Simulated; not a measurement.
# Sm2S2, PBE +U: a self-consistent calculation at fixed positions

Program: an electronic-structure code (development build), plane waves with its own PAW datasets. The cell is a known structure type with other elements put in, at an estimated volume. It was generated, and needn't be a real material.

## Input

Lengths are in Å, energies in eV and positions fractional. Keys for the starting density, mixing and convergence are left out.

```yaml
crystal:
  lattice:
    - [5.9112937, 2.95564685, 2.95564685]
    - [2.95564685, 5.9112937, 2.95564685]
    - [2.95564685, 2.95564685, 5.9112937]
  atoms:
    - { symbol: Sm, position: [0.0, 0.0, 0.0], spin: 6.0 }
    - { symbol: Sm, position: [0.5, 0.5, 0.5], spin: 6.0 }
    - { symbol: S, position: [0.25, 0.25, 0.25] }
    - { symbol: S, position: [0.75, 0.75, 0.75] }
kpoints:
  mp_grid: { grid: [5, 5, 5], shift: [0.5, 0.5, 0.5] }
magnetization:
  spin_polarized: true
scf:
  occupations: { method: fermi_dirac }
hamiltonian:
  pseudopotentials: { kind: paw }
  xc: pbe
  hubbard:
    projectors: all-electron-ortho-atomic
    sites: [{ species: Sm, l: f, u_eff: 5.41 }]
basis:
  ecutwfc: 420
```

## Result

- Free energy: -18300.6941 eV per cell, -4575.1735 eV per atom (its zero depends on the PAW datasets)
- Energy extrapolated to zero smearing: -18300.6853 eV per cell
- Valence electrons: 44
- k-points at the start of the run: 63 (the crystal's symmetry wasn't imposed)
- Spin: collinear
- Total spin moment of the cell: about 12.0 μB

Electrons near each atom are the smooth valence density's integral over a sphere (radii in Å: Sm 1.40, S 1.32). The spheres may overlap, only waves up to 11 Å⁻¹ are summed, and the values aren't ionic charges. The spin moments are the program's own, from other spheres that don't overlap.

| Atom | Electrons | Spin moment, μB |
|---|---|---|
| Sm 1 | 13.82 | 5.83 |
| Sm 2 | 13.82 | 5.83 |
| S 3 | 5.40 | -0.06 |
| S 4 | 5.40 | -0.06 |

Long-wave Fourier components of the smooth valence density, as its integral over the cell times exp(-iG·r), in electrons:

| h k l | d, Å | Re | Im |
|---|---|---|---|
| 2 2 2 | 3.413 | 13.2 | 0.00 |
| 0 1 1 | 3.413 | 13.2 | 0.00 |
| 1 0 1 | 3.413 | 13.2 | 0.00 |
| 1 1 0 | 3.413 | 13.2 | 0.00 |
| 1 1 2 | 2.956 | 22.8 | 0.00 |
| 1 2 1 | 2.956 | 22.8 | 0.00 |
| 2 1 1 | 2.956 | 22.8 | 0.00 |
| 0 1 -1 | 2.090 | 13.2 | 0.00 |
| 1 0 -1 | 2.090 | 13.3 | 0.00 |
| 1 -1 0 | 2.090 | 13.3 | 0.00 |
| 2 3 3 | 2.090 | 13.3 | 0.00 |
| 3 3 2 | 2.090 | 13.2 | 0.00 |
| 3 2 3 | 2.090 | 13.2 | 0.00 |
| 0 2 0 | 1.782 | 7.81 | 0.00 |

This state isn't known to be the ground state. An open f shell has many self-consistent states, and a run often ends in a higher one.
